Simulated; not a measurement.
# O8ReBi2, r2SCAN: a self-consistent calculation at fixed positions

Program: an electronic-structure code (development build), plane waves with its own PAW datasets. The cell is a crystal's, with a point defect. It was generated, and needn't be a real material.

## Input

Lengths are in Å, energies in eV and positions fractional. Keys for the starting density, mixing and convergence are left out.

```yaml
crystal:
  lattice:
    - [3.824821, -0.012609, -0.004474]
    - [1.936903, -7.376895, 0.028772]
    - [0.006449, 0.023012, -5.471213]
  atoms:
    - { symbol: O, position: [0.210103, 0.626026, 0.512934] }
    - { symbol: O, position: [0.8091, 0.389082, 0.00381] }
    - { symbol: O, position: [0.82143, 0.379188, 0.476965] }
    - { symbol: O, position: [0.181183, 0.636624, 0.975812] }
    - { symbol: Re, position: [0.918579, 0.177083, 0.230158] }
    - { symbol: Bi, position: [0.311318, 0.372809, 0.739597] }
    - { symbol: Bi, position: [0.674662, 0.648727, 0.23097] }
    - { symbol: O, position: [0.569648, 0.817381, 0.749402] }
    - { symbol: O, position: [0.399475, 0.177786, 0.24304] }
    - { symbol: O, position: [5.9e-05, 0.005191, 0.990159] }
    - { symbol: O, position: [0.963367, 0.016186, 0.509038] }
kpoints:
  mp_grid: { grid: [5, 3, 4], shift: [0.0, 0.5, 0.5] }
magnetization:
  spin_polarized: false
scf:
  occupations: { method: fermi_dirac, width: 0.0115 }
  lower_state_search: "off"
hamiltonian:
  pseudopotentials: { kind: paw }
  xc: r2scan
basis:
  ecutwfc: 500
```

## Result

- Free energy: -40237.5583 eV per cell, -3657.9598 eV per atom (its zero depends on the PAW datasets)
- Energy extrapolated to zero smearing: -40237.5556 eV per cell
- Valence electrons: 93
- k-points at the start of the run: 30
- Spin: not polarised

Electrons near each atom are the smooth valence density's integral over a sphere (radii in Å: O 0.95, Re 1.40, Bi 1.40). The spheres may overlap, only waves up to 11 Å⁻¹ are summed, and the values aren't ionic charges.

| Atom | Electrons |
|---|---|
| O 1 | 5.48 |
| O 2 | 5.76 |
| O 3 | 5.75 |
| O 4 | 5.50 |
| Re 5 | 14.56 |
| Bi 6 | 12.60 |
| Bi 7 | 12.49 |
| O 8 | 5.12 |
| O 9 | 5.82 |
| O 10 | 5.57 |
| O 11 | 5.47 |

Long-wave Fourier components of the smooth valence density, as its integral over the cell times exp(-iG·r), in electrons:

| h k l | d, Å | Re | Im |
|---|---|---|---|
| 0 1 0 | 7.370 | -11.0 | -10.5 |
| 0 0 1 | 5.471 | 2.27 | -10.7 |
| 0 1 -1 | 4.411 | 4.95 | 6.36 |
| 0 1 1 | 4.375 | -4.05 | -4.60 |
| 1 1 0 | 3.708 | 9.44 | -6.26 |
| 1 0 0 | 3.696 | 9.20 | 4.36 |
| 0 2 0 | 3.685 | -4.95 | -8.71 |
| 1 1 1 | 3.070 | -15.6 | -7.23 |
| 1 1 -1 | 3.069 | 15.8 | 2.63 |
| 1 0 1 | 3.069 | 16.5 | -5.11 |
| 0 2 -1 | 3.068 | 26.0 | -8.92 |
| 1 0 -1 | 3.057 | -14.3 | 7.33 |
| 0 2 1 | 3.045 | -27.6 | 5.40 |
| 1 2 0 | 3.028 | 7.77 | -6.98 |

This state isn't known to be the ground state.
